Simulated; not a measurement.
# CePt3, PBE: a self-consistent calculation at fixed positions

Program: an electronic-structure code (development build), plane waves with its own PAW datasets. The cell is a crystal's, with a point defect. It was generated, and needn't be a real material.

## Input

Lengths are in Å, energies in eV and positions fractional. Keys for the starting density, mixing and convergence are left out.

```yaml
crystal:
  lattice:
    - [4.131768, -0.20003, 0.218874]
    - [-0.20003, 4.378551, -0.026648]
    - [0.218874, -0.026648, 3.976453]
  atoms:
    - { symbol: Ce, position: [0.007792, 0.011189, 0.022295] }
    - { symbol: Pt, position: [0.961742, 0.523705, 0.483839] }
    - { symbol: Pt, position: [0.484944, 0.004607, 0.505829] }
    - { symbol: Pt, position: [0.494799, 0.501603, 0.988023] }
kpoints:
  mp_grid: { grid: [5, 4, 5], shift: [0.0, 0.5, 0.5] }
magnetization:
  spin_polarized: false
scf:
  occupations: { method: fermi_dirac }
  lower_state_search: "off"
hamiltonian:
  pseudopotentials: { kind: paw }
  xc: pbe
basis:
  ecutwfc: 420
```

## Result

- Free energy: -44147.8635 eV per cell, -11036.9659 eV per atom (its zero depends on the PAW datasets)
- Energy extrapolated to zero smearing: -44147.8040 eV per cell
- Valence electrons: 66
- k-points at the start of the run: 50
- Spin: not polarised

Electrons near each atom are the smooth valence density's integral over a sphere (radii in Å: Ce 1.40, Pt 1.40). The spheres may overlap, only waves up to 11 Å⁻¹ are summed, and the values aren't ionic charges.

| Atom | Electrons |
|---|---|
| Ce 1 | 9.62 |
| Pt 2 | 17.06 |
| Pt 3 | 17.06 |
| Pt 4 | 17.02 |

Long-wave Fourier components of the smooth valence density, as its integral over the cell times exp(-iG·r), in electrons:

| h k l | d, Å | Re | Im |
|---|---|---|---|
| 0 1 0 | 4.364 | -6.53 | 1.30 |
| 1 0 0 | 4.100 | -6.96 | 1.14 |
| 0 0 1 | 3.959 | -6.64 | -0.82 |
| 1 -1 0 | 3.137 | -5.46 | -5.12 |
| 1 0 1 | 3.014 | -5.70 | -5.08 |
| 0 1 -1 | 2.940 | -6.56 | -1.51 |
| 0 1 1 | 2.925 | -6.31 | -1.41 |
| 1 1 0 | 2.858 | -6.21 | -1.87 |
| 1 0 -1 | 2.707 | -6.08 | 0.71 |
| 1 -1 1 | 2.568 | 29.7 | 5.81 |
| 1 1 1 | 2.400 | 27.8 | 1.98 |
| 1 -1 -1 | 2.362 | 26.9 | 3.81 |
| 1 1 -1 | 2.243 | 25.2 | 0.34 |
| 0 2 0 | 2.182 | 23.8 | -3.02 |

This state isn't known to be the ground state.
